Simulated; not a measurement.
# Se4Fe2, a composed functional: a self-consistent calculation at fixed positions

Program: an electronic-structure code (development build), plane waves with its own PAW datasets. The cell is a known structure type with other elements put in, then strained and with its atoms displaced. It was generated, and needn't be a real material.

## Input

Lengths are in Å, energies in eV and positions fractional. Keys for the starting density, mixing and convergence are left out.

```yaml
crystal:
  lattice:
    - [3.774734, -0.00075, 0.000974]
    - [-0.00075, 3.774683, 0.000952]
    - [0.001991, 0.001945, 7.713064]
  atoms:
    - { symbol: Se, position: [0.940837, 0.963614, 0.011287] }
    - { symbol: Se, position: [0.547459, 0.437517, 0.010677] }
    - { symbol: Se, position: [0.448149, 0.980625, 0.613589] }
    - { symbol: Se, position: [0.036321, 0.449157, 0.389987] }
    - { symbol: Fe, position: [0.479692, 0.035964, 0.247249], spin: 4.0 }
    - { symbol: Fe, position: [0.932025, 0.55797, 0.744693], spin: -4.0 }
kpoints:
  mp_grid: { grid: [5, 5, 3], shift: [0.5, 0.5, 0.5] }
magnetization:
  spin_polarized: true
scf:
  occupations: { method: fermi_dirac }
hamiltonian:
  pseudopotentials: { kind: paw }
  xc: { exchange: r2scan, correlation: pbesol }
basis:
  ecutwfc: 500
```

## Result

- Free energy: -30913.8264 eV per cell, -5152.3044 eV per atom (its zero depends on the PAW datasets)
- Energy extrapolated to zero smearing: -30913.7742 eV per cell
- Valence electrons: 96
- k-points at the start of the run: 38
- Spin: collinear
- Total spin moment of the cell: about -0.2 μB

Electrons near each atom are the smooth valence density's integral over a sphere (radii in Å: Se 1.40, Fe 1.40). The spheres may overlap, only waves up to 11 Å⁻¹ are summed, and the values aren't ionic charges. The spin moments are the program's own, from other spheres that don't overlap.

| Atom | Electrons | Spin moment, μB |
|---|---|---|
| Se 1 | 15.31 | -0.01 |
| Se 2 | 15.34 | -0.03 |
| Se 3 | 14.99 | -0.16 |
| Se 4 | 14.99 | 0.17 |
| Fe 5 | 15.21 | 3.29 |
| Fe 6 | 15.07 | -3.45 |

Long-wave Fourier components of the smooth valence density, as its integral over the cell times exp(-iG·r), in electrons:

| h k l | d, Å | Re | Im |
|---|---|---|---|
| 0 0 1 | 7.713 | 6.60 | -1.82 |
| 0 0 2 | 3.857 | 3.24 | -4.80 |
| 1 0 0 | 3.775 | -1.05 | 4.95 |
| 0 1 0 | 3.775 | 1.68 | -2.64 |
| 1 0 1 | 3.391 | -6.52 | 20.6 |
| 0 1 1 | 3.391 | -9.52 | -8.56 |
| 1 0 -1 | 3.390 | 3.98 | 4.01 |
| 0 1 -1 | 3.390 | 11.4 | 8.04 |
| 1 0 2 | 2.698 | 1.33 | 21.6 |
| 0 1 2 | 2.698 | 3.96 | -22.6 |
| 1 0 -2 | 2.697 | 0.94 | -16.3 |
| 0 1 -2 | 2.697 | -4.66 | 15.9 |
| 1 -1 0 | 2.670 | -17.9 | -13.1 |
| 1 1 0 | 2.669 | -21.7 | 1.84 |

This state isn't known to be the ground state.
